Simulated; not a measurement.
# YbIn2As2, revPBE: a self-consistent calculation at fixed positions

Program: an electronic-structure code (development build), plane waves with its own PAW datasets. The cell is a known structure type with other elements put in, then strained and with its atoms displaced. It was generated, and needn't be a real material.

## Input

Lengths are in Å, energies in eV and positions fractional. Keys for the starting density, mixing and convergence are left out.

```yaml
crystal:
  lattice:
    - [2.021572, 3.494185, -0.026336]
    - [-1.96776, 3.463117, -0.041123]
    - [0.012949, -2.40045, 8.374287]
  atoms:
    - { symbol: Yb, position: [0.509329, 0.498572, 0.49902] }
    - { symbol: In, position: [0.701672, 0.702849, 0.124077] }
    - { symbol: In, position: [0.296597, 0.3024, 0.873566] }
    - { symbol: As, position: [0.10685, 0.08692, 0.279271] }
    - { symbol: As, position: [0.913652, 0.9197, 0.724977] }
kpoints:
  mp_grid: { grid: [5, 5, 2], shift: [0.5, 0.5, 0.0] }
magnetization:
  spin_polarized: false
scf:
  occupations: { method: fermi_dirac }
  lower_state_search: "off"
hamiltonian:
  pseudopotentials: { kind: paw }
  xc: revpbe
basis:
  ecutwfc: 420
```

## Result

- Free energy: -34734.0174 eV per cell, -6946.8035 eV per atom (its zero depends on the PAW datasets)
- Energy extrapolated to zero smearing: -34733.9450 eV per cell
- Valence electrons: 80
- k-points at the start of the run: 26
- Spin: not polarised

Electrons near each atom are the smooth valence density's integral over a sphere (radii in Å: Yb 1.40, In 1.40, As 1.40). The spheres may overlap, only waves up to 11 Å⁻¹ are summed, and the values aren't ionic charges.

| Atom | Electrons |
|---|---|
| Yb 1 | 22.02 |
| In 2 | 11.53 |
| In 3 | 11.56 |
| As 4 | 14.26 |
| As 5 | 14.26 |

Long-wave Fourier components of the smooth valence density, as its integral over the cell times exp(-iG·r), in electrons:

| h k l | d, Å | Re | Im |
|---|---|---|---|
| 0 0 1 | 8.350 | -10.5 | 0.04 |
| 0 0 2 | 4.175 | -3.44 | 0.85 |
| 1 1 -1 | 3.454 | -2.56 | -0.26 |
| 1 0 0 | 3.449 | -4.57 | -0.16 |
| 0 1 0 | 3.398 | -3.82 | -0.47 |
| 1 0 -1 | 3.359 | 12.0 | -1.56 |
| 1 1 0 | 3.334 | 13.0 | -1.49 |
| 0 1 -1 | 3.328 | 10.2 | 0.34 |
| 1 1 -2 | 3.066 | 11.0 | -0.42 |
| 1 0 1 | 3.041 | 9.37 | 0.34 |
| 0 1 1 | 2.993 | 10.3 | 0.63 |
| 1 0 -2 | 2.865 | -48.6 | 1.98 |
| 0 1 -2 | 2.856 | -48.9 | 0.37 |
| 1 1 1 | 2.831 | -48.5 | 2.58 |

This state isn't known to be the ground state.
